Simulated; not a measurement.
# Sb2Mg2Ag2, PBE: a self-consistent calculation at fixed positions

Program: an electronic-structure code (development build), plane waves with its own PAW datasets. The cell is a crystal's, with a point defect. It was generated, and needn't be a real material.

## Input

Lengths are in Å, energies in eV and positions fractional. Keys for the starting density, mixing and convergence are left out.

```yaml
crystal:
  lattice:
    - [4.461721, -0.019316, -0.02496]
    - [-0.019316, 4.510443, 0.093615]
    - [-0.038907, 0.145924, 6.86833]
  atoms:
    - { symbol: Sb, position: [0.251354, 0.24199, 0.762035] }
    - { symbol: Mg, position: [0.752458, 0.714633, 0.275] }
    - { symbol: Ag, position: [0.758793, 0.276, 0.040677] }
    - { symbol: Ag, position: [0.2882, 0.760896, 0.022392] }
    - { symbol: Mg, position: [0.29767, 0.316265, 0.314502] }
    - { symbol: Sb, position: [0.762834, 0.681936, 0.716445] }
kpoints:
  mp_grid: { grid: [4, 4, 3], shift: [0.0, 0.0, 0.5] }
magnetization:
  spin_polarized: false
scf:
  occupations: { method: methfessel_paxton, width: 0.0148 }
  lower_state_search: "off"
hamiltonian:
  pseudopotentials: { kind: paw }
  xc: pbe
basis:
  ecutwfc: 420
```

## Result

- Free energy: -31997.1954 eV per cell, -5332.8659 eV per atom (its zero depends on the PAW datasets)
- Energy extrapolated to zero smearing: -31997.1955 eV per cell
- Valence electrons: 88
- k-points at the start of the run: 26
- Spin: not polarised

Electrons near each atom are the smooth valence density's integral over a sphere (radii in Å: Sb 1.40, Mg 1.40, Ag 1.40). The spheres may overlap, only waves up to 11 Å⁻¹ are summed, and the values aren't ionic charges.

| Atom | Electrons |
|---|---|
| Sb 1 | 13.10 |
| Mg 2 | 9.01 |
| Ag 3 | 18.14 |
| Ag 4 | 18.13 |
| Mg 5 | 8.87 |
| Sb 6 | 13.06 |

Long-wave Fourier components of the smooth valence density, as the integral over the cell of the density times exp(-iG·r), in electrons:

| h k l | d, Å | Re | Im |
|---|---|---|---|
| 0 0 1 | 6.864 | 27.3 | 1.98 |
| 0 1 0 | 4.507 | -10.8 | -0.30 |
| 1 0 0 | 4.461 | -4.34 | 0.79 |
| 0 1 1 | 3.842 | 1.66 | 0.70 |
| 1 0 -1 | 3.760 | -4.74 | -4.22 |
| 1 0 1 | 3.722 | 0.86 | 1.81 |
| 0 1 -1 | 3.697 | 0.67 | -2.05 |
| 0 0 2 | 3.432 | -5.77 | -5.61 |
| 1 -1 0 | 3.184 | 5.54 | -5.08 |
| 1 1 0 | 3.158 | -5.10 | -7.10 |
| 1 -1 -1 | 2.930 | -32.4 | -6.30 |
| 1 1 1 | 2.893 | 32.0 | -16.9 |
| 1 -1 1 | 2.848 | -24.4 | 9.08 |
| 1 1 -1 | 2.845 | 22.2 | 2.33 |

This state isn't known to be the ground state.
